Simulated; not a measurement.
# TaSe2Pb, r2SCAN: a self-consistent calculation at fixed positions

Program: an electronic-structure code (development build), plane waves with its own PAW datasets. The cell is strained, with displaced atoms. It was generated, and needn't be a real material.

## Input

Lengths are in Å, energies in eV and positions fractional. Keys for the starting density, mixing and convergence are left out.

```yaml
crystal:
  lattice:
    - [3.429439, 0.002986, 0.010498]
    - [-1.712133, 3.056968, -0.047851]
    - [0.028535, -0.133705, 9.483595]
  atoms:
    - { symbol: Ta, position: [0.329146, 0.65428, 0.504676] }
    - { symbol: Se, position: [0.018626, 0.994464, 0.303965] }
    - { symbol: Se, position: [0.990831, 0.004956, 0.689286] }
    - { symbol: Pb, position: [0.002203, 0.016085, 0.997664] }
kpoints:
  mp_grid: { grid: [6, 6, 2], shift: [0.0, 0.0, 0.5] }
magnetization:
  spin_polarized: false
scf:
  occupations: { method: gaussian, width: 0.1323 }
  lower_state_search: "off"
hamiltonian:
  pseudopotentials: { kind: paw }
  xc: r2scan
basis:
  ecutwfc: 500
```

## Result

- Free energy: -32823.9848 eV per cell, -8205.9962 eV per atom (its zero depends on the PAW datasets)
- Energy extrapolated to zero smearing: -32823.9705 eV per cell
- Valence electrons: 59
- k-points at the start of the run: 36
- Spin: not polarised

Electrons near each atom are the smooth valence density's integral over a sphere (radii in Å: Ta 1.40, Se 1.40, Pb 1.40). The spheres may overlap, only waves up to 11 Å⁻¹ are summed, and the values aren't ionic charges.

| Atom | Electrons |
|---|---|
| Ta 1 | 10.96 |
| Se 2 | 15.06 |
| Se 3 | 15.16 |
| Pb 4 | 11.92 |

Long-wave Fourier components of the smooth valence density, as the integral over the cell of the density times exp(-iG·r), in electrons:

| h k l | d, Å | Re | Im |
|---|---|---|---|
| 0 0 1 | 9.481 | -9.82 | 0.30 |
| 0 0 2 | 4.740 | -0.24 | -1.10 |
| 0 0 3 | 3.160 | 21.0 | 2.25 |
| 0 1 0 | 3.058 | 25.8 | 4.75 |
| 1 0 0 | 2.994 | 26.0 | -6.43 |
| 1 -1 0 | 2.989 | 26.0 | 5.71 |
| 0 1 -1 | 2.934 | 2.73 | -5.77 |
| 0 1 1 | 2.886 | 3.64 | -5.95 |
| 1 -1 1 | 2.866 | -0.09 | -4.69 |
| 1 0 -1 | 2.861 | 4.15 | 5.52 |
| 1 0 1 | 2.848 | 1.00 | 5.33 |
| 1 -1 -1 | 2.835 | 4.93 | -4.51 |
| 0 1 -2 | 2.603 | -11.4 | 3.98 |
| 1 -1 2 | 2.550 | -8.88 | 5.31 |

This state isn't known to be the ground state.
